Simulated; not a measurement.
# Ba2PdO3, PBE: a self-consistent calculation at fixed positions

Program: an electronic-structure code (development build), plane waves with its own PAW datasets. The cell is strained, with displaced atoms. It was generated, and needn't be a real material.

## Input

Lengths are in Å, energies in eV and positions fractional. Keys for the starting density, mixing and convergence are left out.

```yaml
crystal:
  lattice:
    - [-0.002227, -0.000749, 3.890453]
    - [-0.00084, -4.140405, 0.000797]
    - [6.760091, 2.07195, -1.949495]
  atoms:
    - { symbol: Ba, position: [0.367919, 0.354358, 0.703403] }
    - { symbol: Ba, position: [0.661389, 0.670823, 0.292318] }
    - { symbol: Pd, position: [0.008941, 0.979672, 0.007108] }
    - { symbol: O, position: [0.987975, 0.504157, 0.992984] }
    - { symbol: O, position: [0.149493, 0.146092, 0.308502] }
    - { symbol: O, position: [0.85403, 0.861275, 0.710627] }
kpoints:
  mp_grid: { grid: [5, 5, 3], shift: [0.5, 0.5, 0.0] }
magnetization:
  spin_polarized: false
scf:
  occupations: { method: fermi_dirac }
  lower_state_search: "off"
hamiltonian:
  pseudopotentials: { kind: paw }
  xc: pbe
basis:
  ecutwfc: 420
```

## Result

- Free energy: -20578.3905 eV per cell, -3429.7318 eV per atom (its zero depends on the PAW datasets)
- Energy extrapolated to zero smearing: -20578.3841 eV per cell
- Valence electrons: 56
- k-points at the start of the run: 38
- Spin: not polarised

Electrons near each atom are the smooth valence density's integral over a sphere (radii in Å: Ba 1.40, Pd 1.40, O 0.95). The spheres may overlap, only waves up to 11 Å⁻¹ are summed, and the values aren't ionic charges.

| Atom | Electrons |
|---|---|
| Ba 1 | 7.41 |
| Ba 2 | 7.41 |
| Pd 3 | 17.59 |
| O 4 | 5.65 |
| O 5 | 5.61 |
| O 6 | 5.60 |

Long-wave Fourier components of the smooth valence density, as its integral over the cell times exp(-iG·r), in electrons:

| h k l | d, Å | Re | Im |
|---|---|---|---|
| 0 0 1 | 6.759 | 14.3 | -0.30 |
| 0 1 -1 | 3.959 | 7.40 | 3.60 |
| 0 1 0 | 3.958 | 9.36 | 2.17 |
| 1 0 -1 | 3.740 | 18.5 | 0.92 |
| 1 0 0 | 3.737 | 18.6 | 0.10 |
| 0 0 2 | 3.379 | 2.20 | 0.04 |
| 0 1 -2 | 3.049 | 4.55 | 1.54 |
| 0 1 1 | 3.048 | 5.38 | 1.16 |
| 1 0 -2 | 2.946 | 13.4 | -1.34 |
| 1 0 1 | 2.943 | 13.4 | -0.49 |
| 1 1 -1 | 2.836 | 21.4 | 0.35 |
| 1 -1 0 | 2.835 | 21.4 | -2.44 |
| 1 1 -2 | 2.616 | 1.97 | 1.75 |
| 1 -1 -1 | 2.615 | 2.00 | -1.75 |

This state isn't known to be the ground state.
